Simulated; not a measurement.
# Rb3F6Tl, PBE: a self-consistent calculation at fixed positions

Program: an electronic-structure code (development build), plane waves with its own PAW datasets. The cell is strained, with displaced atoms. It was generated, and needn't be a real material.

## Input

Lengths are in Å, energies in eV and positions fractional. Keys for the starting density, mixing and convergence are left out.

```yaml
crystal:
  lattice:
    - [0.00295, 6.59545, -0.053449]
    - [6.529787, 0.00295, -0.006219]
    - [3.270859, 3.337793, -4.727499]
  atoms:
    - { symbol: Rb, position: [0.496102, 0.501734, 0.006403] }
    - { symbol: F, position: [0.198332, 0.201141, 0.606641] }
    - { symbol: F, position: [0.781882, 0.783621, 0.426488] }
    - { symbol: Rb, position: [0.732429, 0.235289, 0.522597] }
    - { symbol: Rb, position: [0.238203, 0.755137, 0.502149] }
    - { symbol: F, position: [0.014507, 0.29363, 0.995855] }
    - { symbol: F, position: [0.296255, 0.000483, 0.995863] }
    - { symbol: F, position: [0.003751, 0.706381, 0.00253] }
    - { symbol: F, position: [0.68855, 0.00042, 0.002804] }
    - { symbol: Tl, position: [0.010276, 0.999857, 0.998842] }
kpoints:
  mp_grid: { grid: [4, 4, 4], shift: [0.0, 0.0, 0.5] }
magnetization:
  spin_polarized: false
scf:
  occupations: { method: fermi_dirac, width: 0.1318 }
  lower_state_search: "off"
hamiltonian:
  pseudopotentials: { kind: paw }
  xc: pbe
basis:
  ecutwfc: 420
```

## Result

- Free energy: -26098.8824 eV per cell, -2609.8882 eV per atom (its zero depends on the PAW datasets)
- Energy extrapolated to zero smearing: -26098.8824 eV per cell
- Valence electrons: 82
- k-points at the start of the run: 32
- Spin: not polarised

Electrons near each atom are the smooth valence density's integral over a sphere (radii in Å: Rb 1.40, F 0.96, Tl 1.40). The spheres may overlap, only waves up to 11 Å⁻¹ are summed, and the values aren't ionic charges.

| Atom | Electrons |
|---|---|
| Rb 1 | 7.44 |
| F 2 | 6.83 |
| F 3 | 6.74 |
| Rb 4 | 7.49 |
| Rb 5 | 7.48 |
| F 6 | 6.79 |
| F 7 | 6.83 |
| F 8 | 6.80 |
| F 9 | 6.73 |
| Tl 10 | 12.68 |

Long-wave Fourier components of the smooth valence density, as its integral over the cell times exp(-iG·r), in electrons:

| h k l | d, Å | Re | Im |
|---|---|---|---|
| 1 0 1 | 5.439 | 16.0 | -1.56 |
| 0 1 1 | 5.367 | 17.5 | 0.17 |
| 0 1 0 | 5.357 | 17.5 | 0.26 |
| 1 0 0 | 5.357 | 15.5 | -1.53 |
| 0 0 1 | 4.697 | 18.5 | 2.02 |
| 1 1 1 | 4.642 | 8.39 | -1.14 |
| 1 -1 0 | 4.638 | 8.75 | -0.98 |
| 1 1 2 | 3.323 | 5.65 | -0.08 |
| 1 -1 1 | 3.317 | 5.09 | 0.26 |
| 2 0 1 | 3.297 | 35.6 | -1.82 |
| 1 -1 -1 | 3.284 | 4.96 | -0.04 |
| 1 1 0 | 3.281 | 3.91 | -0.32 |
| 0 2 1 | 3.265 | 34.6 | -0.54 |
| 1 0 2 | 2.847 | 2.99 | 0.35 |

This state isn't known to be the ground state.
